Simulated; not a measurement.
# Mg2Fe4O8, PBE: a self-consistent calculation at fixed positions

Program: an electronic-structure code (development build), plane waves with its own PAW datasets. The cell is a known structure type with other elements put in, at an estimated volume. It was generated, and needn't be a real material.

## Input

Lengths are in Å, energies in eV and positions fractional. Keys for the starting density, mixing and convergence are left out.

```yaml
crystal:
  lattice:
    - [0.0, 5.595935, 0.0]
    - [5.595935, 0.0, 0.0]
    - [2.797967, 2.797967, -4.535766]
  atoms:
    - { symbol: Mg, position: [0.0, 0.0, 0.0] }
    - { symbol: Mg, position: [0.75, 0.25, 0.5] }
    - { symbol: Fe, position: [0.875, 0.625, 0.75] }
    - { symbol: Fe, position: [0.375, 0.625, 0.25] }
    - { symbol: Fe, position: [0.375, 0.625, 0.75] }
    - { symbol: Fe, position: [0.375, 0.125, 0.25] }
    - { symbol: O, position: [0.624, 0.377, 0.246] }
    - { symbol: O, position: [0.127, 0.38, 0.746] }
    - { symbol: O, position: [0.13, 0.377, 0.246] }
    - { symbol: O, position: [0.127, 0.874, 0.746] }
    - { symbol: O, position: [0.126, 0.873, 0.254] }
    - { symbol: O, position: [0.623, 0.376, 0.754] }
    - { symbol: O, position: [0.62, 0.873, 0.254] }
    - { symbol: O, position: [0.623, 0.87, 0.754] }
kpoints:
  mp_grid: { grid: [4, 4, 4], shift: [0.0, 0.0, 0.5] }
magnetization:
  spin_polarized: false
scf:
  occupations: { method: fermi_dirac, width: 0.0185 }
  lower_state_search: "off"
hamiltonian:
  pseudopotentials: { kind: paw }
  xc: pbe
basis:
  ecutwfc: 420
```

## Result

- Free energy: -26307.0935 eV per cell, -1879.0781 eV per atom (its zero depends on the PAW datasets)
- Energy extrapolated to zero smearing: -26307.0699 eV per cell
- Valence electrons: 132
- k-points at the start of the run: 11
- Spin: not polarised

Electrons near each atom are the smooth valence density's integral over a sphere (radii in Å: Mg 1.40, Fe 1.40, O 0.95). The spheres may overlap, only waves up to 11 Å⁻¹ are summed, and the values aren't ionic charges.

| Atom | Electrons |
|---|---|
| Mg 1 | 10.88 |
| Mg 2 | 10.88 |
| Fe 3 | 16.11 |
| Fe 4 | 16.11 |
| Fe 5 | 16.11 |
| Fe 6 | 16.11 |
| O 7 | 5.69 |
| O 8 | 5.69 |
| O 9 | 5.69 |
| O 10 | 5.69 |
| O 11 | 5.69 |
| O 12 | 5.69 |
| O 13 | 5.69 |
| O 14 | 5.69 |

Long-wave Fourier components of the smooth valence density, as its integral over the cell times exp(-iG·r), in electrons:

| h k l | d, Å | Re | Im |
|---|---|---|---|
| 0 1 0 | 4.763 | -11.4 | 11.4 |
| 0 1 1 | 4.763 | -11.4 | -11.4 |
| 1 0 0 | 4.763 | -11.4 | -11.4 |
| 1 0 1 | 4.763 | -11.4 | 11.4 |
| 1 1 2 | 2.982 | 14.2 | 0.00 |
| 1 -1 1 | 2.982 | 14.2 | 0.00 |
| 1 -1 -1 | 2.982 | 14.2 | 0.00 |
| 1 1 0 | 2.982 | 14.2 | 0.00 |
| 0 2 1 | 2.798 | 13.9 | 0.00 |
| 2 0 1 | 2.798 | 13.9 | 0.00 |
| 0 1 2 | 2.660 | 21.5 | -21.5 |
| 1 0 2 | 2.660 | 21.5 | 21.5 |
| 0 1 -1 | 2.660 | 21.5 | 21.5 |
| 1 0 -1 | 2.660 | 21.5 | -21.5 |

This state isn't known to be the ground state.
